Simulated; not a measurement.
# CrF6Mg, PBEsol: a self-consistent calculation at fixed positions

Program: an electronic-structure code (development build), plane waves with its own PAW datasets. The cell is strained, with displaced atoms. It was generated, and needn't be a real material.

## Input

Lengths are in Å, energies in eV and positions fractional. Keys for the starting density, mixing and convergence are left out.

```yaml
crystal:
  lattice:
    - [5.177739, 0.002446, 0.019504]
    - [-2.586751, 4.402615, -0.018353]
    - [0.015372, -2.944436, 4.382084]
  atoms:
    - { symbol: Cr, position: [0.009135, 0.976732, 0.991565] }
    - { symbol: F, position: [0.243424, 0.889679, 0.753509] }
    - { symbol: F, position: [0.870224, 0.120781, 0.762324] }
    - { symbol: F, position: [0.664635, 0.489271, 0.784546] }
    - { symbol: F, position: [0.783673, 0.127565, 0.236169] }
    - { symbol: F, position: [0.204079, 0.93331, 0.263756] }
    - { symbol: F, position: [0.33913, 0.503871, 0.277367] }
    - { symbol: Mg, position: [0.48448, 0.021316, 0.512056] }
kpoints:
  mp_grid: { grid: [4, 5, 4], shift: [0.5, 0.0, 0.5] }
magnetization:
  spin_polarized: false
scf:
  occupations: { method: fermi_dirac }
  lower_state_search: "off"
hamiltonian:
  pseudopotentials: { kind: paw }
  xc: pbesol
basis:
  ecutwfc: 420
```

## Result

- Free energy: -10067.7532 eV per cell, -1258.4692 eV per atom (its zero depends on the PAW datasets)
- Energy extrapolated to zero smearing: -10067.5736 eV per cell
- Valence electrons: 66
- k-points at the start of the run: 40
- Spin: not polarised

Electrons near each atom are the smooth valence density's integral over a sphere (radii in Å: Cr 1.40, F 0.96, Mg 1.40). The spheres may overlap, only waves up to 11 Å⁻¹ are summed, and the values aren't ionic charges.

| Atom | Electrons |
|---|---|
| Cr 1 | 14.36 |
| F 2 | 6.73 |
| F 3 | 6.66 |
| F 4 | 6.75 |
| F 5 | 6.67 |
| F 6 | 6.77 |
| F 7 | 6.68 |
| Mg 8 | 11.06 |

Long-wave Fourier components of the smooth valence density, as its integral over the cell times exp(-iG·r), in electrons:

| h k l | d, Å | Re | Im |
|---|---|---|---|
| 0 0 1 | 4.376 | 3.79 | 1.09 |
| 1 0 0 | 4.234 | 3.96 | -2.91 |
| 1 -1 0 | 4.213 | 0.75 | -3.86 |
| 0 1 -1 | 4.180 | 3.86 | 1.09 |
| 1 -1 1 | 3.705 | 25.4 | -0.96 |
| 1 0 -1 | 3.684 | 26.1 | 1.85 |
| 0 1 0 | 3.651 | 24.1 | -1.97 |
| 1 0 1 | 2.650 | 8.13 | 4.14 |
| 0 1 -2 | 2.637 | 9.35 | 5.27 |
| 1 -1 -1 | 2.633 | 7.36 | -0.75 |
| 2 -1 0 | 2.589 | 1.90 | 3.48 |
| 1 1 -1 | 2.555 | 5.18 | -1.45 |
| 1 -2 1 | 2.553 | -0.91 | 1.65 |
| 1 -1 2 | 2.271 | 4.22 | 0.52 |

This state isn't known to be the ground state.
